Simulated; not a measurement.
# K2NaBeF6, PBE: a self-consistent calculation at fixed positions

Program: an electronic-structure code (development build), plane waves with its own PAW datasets. The cell is a known structure type with other elements put in, at an estimated volume. It was generated, and needn't be a real material.

## Input

Lengths are in Å, energies in eV and positions fractional. Keys for the starting density, mixing and convergence are left out.

```yaml
crystal:
  lattice:
    - [0.0, 4.034362, 4.034362]
    - [4.034362, 0.0, 4.034362]
    - [4.034362, 4.034362, 0.0]
  atoms:
    - { symbol: K, position: [0.25, 0.25, 0.25] }
    - { symbol: K, position: [0.75, 0.75, 0.75] }
    - { symbol: Na, position: [0.5, 0.5, 0.5] }
    - { symbol: Be, position: [0.0, 0.0, 0.0] }
    - { symbol: F, position: [0.7775, 0.2225, 0.2225] }
    - { symbol: F, position: [0.2225, 0.7775, 0.2225] }
    - { symbol: F, position: [0.2225, 0.7775, 0.7775] }
    - { symbol: F, position: [0.7775, 0.2225, 0.7775] }
    - { symbol: F, position: [0.2225, 0.2225, 0.7775] }
    - { symbol: F, position: [0.7775, 0.7775, 0.2225] }
kpoints:
  mp_grid: { grid: [4, 4, 4], shift: [0.0, 0.0, 0.0] }
magnetization:
  spin_polarized: false
scf:
  occupations: { method: fermi_dirac }
  lower_state_search: "off"
hamiltonian:
  pseudopotentials: { kind: paw }
  xc: pbe
basis:
  ecutwfc: 420
```

## Result

- Free energy: -9514.0662 eV per cell, -951.4066 eV per atom (its zero depends on the PAW datasets)
- Energy extrapolated to zero smearing: -9513.9375 eV per cell
- Valence electrons: 71
- k-points at the start of the run: 8
- Spin: not polarised

Electrons near each atom are the smooth valence density's integral over a sphere (radii in Å: K 1.40, Na 1.40, Be 1.31, F 0.96). The spheres may overlap, only waves up to 11 Å⁻¹ are summed, and the values aren't ionic charges.

| Atom | Electrons |
|---|---|
| K 1 | 7.84 |
| K 2 | 7.84 |
| Na 3 | 8.55 |
| Be 4 | 3.22 |
| F 5 | 6.67 |
| F 6 | 6.67 |
| F 7 | 6.67 |
| F 8 | 6.67 |
| F 9 | 6.67 |
| F 10 | 6.67 |

Long-wave Fourier components of the smooth valence density, as its integral over the cell times exp(-iG·r), in electrons:

| h k l | d, Å | Re | Im |
|---|---|---|---|
| 0 0 1 | 4.659 | -0.08 | 0.00 |
| 0 1 0 | 4.659 | -0.08 | 0.00 |
| 1 0 0 | 4.659 | -0.08 | 0.00 |
| 1 1 1 | 4.659 | -0.08 | 0.00 |
| 0 1 1 | 4.034 | 8.73 | 0.00 |
| 1 0 1 | 4.034 | 8.73 | 0.00 |
| 1 1 0 | 4.034 | 8.73 | 0.00 |
| 0 1 -1 | 2.853 | 7.11 | 0.00 |
| 1 0 -1 | 2.853 | 7.11 | 0.00 |
| 1 1 2 | 2.853 | 7.11 | 0.00 |
| 1 2 1 | 2.853 | 7.11 | 0.00 |
| 1 -1 0 | 2.853 | 7.11 | 0.00 |
| 2 1 1 | 2.853 | 7.11 | 0.00 |
| 0 1 2 | 2.433 | -7.32 | 0.00 |

This state isn't known to be the ground state.
